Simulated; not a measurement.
# Br4Hg4La2, r2SCAN: a self-consistent calculation at fixed positions

Program: an electronic-structure code (development build), plane waves with its own PAW datasets. The cell is a known structure type with other elements put in, then strained and with its atoms displaced. It was generated, and needn't be a real material.

## Input

Lengths are in Å, energies in eV and positions fractional. Keys for the starting density, mixing and convergence are left out.

```yaml
crystal:
  lattice:
    - [4.747396, 0.002768, 0.000289]
    - [0.002768, 4.750317, 0.003606]
    - [0.00068, 0.008488, 11.183166]
  atoms:
    - { symbol: Br, position: [0.988052, 0.500192, 0.883102] }
    - { symbol: Br, position: [0.517506, 0.970299, 0.134466] }
    - { symbol: Hg, position: [0.003545, 0.513073, 0.631491] }
    - { symbol: Hg, position: [0.476877, 0.01187, 0.366467] }
    - { symbol: La, position: [0.044347, 0.527209, 0.244687] }
    - { symbol: La, position: [0.503676, 0.042823, 0.742781] }
    - { symbol: Br, position: [0.985874, 0.054159, 0.504042] }
    - { symbol: Br, position: [0.462569, 0.492449, 0.49594] }
    - { symbol: Hg, position: [0.00185, 0.018271, 0.004507] }
    - { symbol: Hg, position: [0.459845, 0.483677, 0.995449] }
kpoints:
  mp_grid: { grid: [4, 4, 2], shift: [0.5, 0.5, 0.5] }
magnetization:
  spin_polarized: false
scf:
  occupations: { method: fermi_dirac }
  lower_state_search: "off"
hamiltonian:
  pseudopotentials: { kind: paw }
  xc: r2scan
basis:
  ecutwfc: 500
```

## Result

- Free energy: -79012.2992 eV per cell, -7901.2299 eV per atom (its zero depends on the PAW datasets)
- Energy extrapolated to zero smearing: -79012.2071 eV per cell
- Valence electrons: 130
- k-points at the start of the run: 16
- Spin: not polarised

Electrons near each atom are the smooth valence density's integral over a sphere (radii in Å: Br 1.40, Hg 1.40, La 1.40). The spheres may overlap, only waves up to 11 Å⁻¹ are summed, and the values aren't ionic charges.

| Atom | Electrons |
|---|---|
| Br 1 | 6.28 |
| Br 2 | 6.26 |
| Hg 3 | 18.75 |
| Hg 4 | 18.76 |
| La 5 | 8.11 |
| La 6 | 8.09 |
| Br 7 | 6.25 |
| Br 8 | 6.25 |
| Hg 9 | 18.74 |
| Hg 10 | 18.76 |

Long-wave Fourier components of the smooth valence density, as its integral over the cell times exp(-iG·r), in electrons:

| h k l | d, Å | Re | Im |
|---|---|---|---|
| 0 0 1 | 11.183 | 8.57 | -0.68 |
| 0 0 2 | 5.592 | 26.5 | -1.30 |
| 0 1 0 | 4.750 | -0.52 | -5.00 |
| 1 0 0 | 4.747 | 0.55 | -8.57 |
| 0 1 1 | 4.375 | 1.09 | -19.3 |
| 1 0 1 | 4.370 | -2.23 | 15.5 |
| 0 1 -1 | 4.370 | -2.16 | 17.1 |
| 1 0 -1 | 4.370 | 4.24 | -17.9 |
| 0 0 3 | 3.728 | 39.2 | 1.33 |
| 0 1 2 | 3.623 | 1.57 | 14.8 |
| 1 0 2 | 3.619 | 3.97 | -25.5 |
| 1 0 -2 | 3.619 | -0.20 | 20.1 |
| 0 1 -2 | 3.618 | -4.08 | -23.1 |
| 1 1 0 | 3.360 | -9.61 | 6.49 |

This state isn't known to be the ground state.
